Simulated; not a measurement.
# Ta2S4Zn4, PBE: a self-consistent calculation at fixed positions

Program: an electronic-structure code (development build), plane waves with its own PAW datasets. The cell is a known structure type with other elements put in, at an estimated volume. It was generated, and needn't be a real material.

## Input

Lengths are in Å, energies in eV and positions fractional. Keys for the starting density, mixing and convergence are left out.

```yaml
crystal:
  lattice:
    - [0.0, 0.0, 5.387078]
    - [6.043571, 0.0, 0.0]
    - [3.021785, 5.508263, -2.693539]
  atoms:
    - { symbol: Ta, position: [0.25, 0.0, 0.0] }
    - { symbol: Ta, position: [0.75, 0.0, 0.0] }
    - { symbol: S, position: [0.8965, 0.2988, 0.793] }
    - { symbol: S, position: [0.1035, 0.7012, 0.207] }
    - { symbol: S, position: [0.6035, 0.0918, 0.207] }
    - { symbol: S, position: [0.3965, 0.9082, 0.793] }
    - { symbol: Zn, position: [0.1478, 0.1972, 0.2956] }
    - { symbol: Zn, position: [0.8522, 0.8028, 0.7044] }
    - { symbol: Zn, position: [0.3522, 0.4928, 0.7044] }
    - { symbol: Zn, position: [0.6478, 0.5072, 0.2956] }
kpoints:
  mp_grid: { grid: [4, 4, 3], shift: [0.0, 0.0, 0.0] }
magnetization:
  spin_polarized: false
scf:
  occupations: { method: fermi_dirac }
  lower_state_search: "off"
hamiltonian:
  pseudopotentials: { kind: paw }
  xc: pbe
basis:
  ecutwfc: 420
```

## Result

- Free energy: -36744.1392 eV per cell, -3674.4139 eV per atom (its zero depends on the PAW datasets)
- Energy extrapolated to zero smearing: -36744.0679 eV per cell
- Valence electrons: 98
- k-points at the start of the run: 26
- Spin: not polarised

Electrons near each atom are the smooth valence density's integral over a sphere (radii in Å: Ta 1.40, S 1.32, Zn 1.40). The spheres may overlap, only waves up to 11 Å⁻¹ are summed, and the values aren't ionic charges.

| Atom | Electrons |
|---|---|
| Ta 1 | 12.68 |
| Ta 2 | 12.68 |
| S 3 | 5.96 |
| S 4 | 5.96 |
| S 5 | 5.96 |
| S 6 | 5.96 |
| Zn 7 | 11.04 |
| Zn 8 | 11.04 |
| Zn 9 | 11.04 |
| Zn 10 | 11.04 |

Long-wave Fourier components of the smooth valence density, as its integral over the cell times exp(-iG·r), in electrons:

| h k l | d, Å | Re | Im |
|---|---|---|---|
| 0 0 1 | 5.508 | 14.0 | 0.00 |
| 0 1 1 | 5.299 | 11.4 | 0.00 |
| 0 1 0 | 5.299 | 11.4 | 0.00 |
| 1 -1 -2 | 3.248 | -17.1 | 0.00 |
| 1 1 1 | 3.248 | -17.1 | 0.00 |
| 1 1 -1 | 3.248 | 17.1 | 0.00 |
| 1 -1 0 | 3.248 | 17.1 | 0.00 |
| 0 1 2 | 3.138 | 30.9 | 0.00 |
| 0 1 -1 | 3.138 | 30.9 | 0.00 |
| 0 2 1 | 3.022 | -7.13 | 0.00 |
| 0 0 2 | 2.754 | -22.6 | 0.00 |
| 2 0 -1 | 2.693 | 28.8 | 0.00 |
| 0 2 2 | 2.649 | 13.0 | 0.00 |
| 0 2 0 | 2.649 | 13.0 | 0.00 |

This state isn't known to be the ground state.
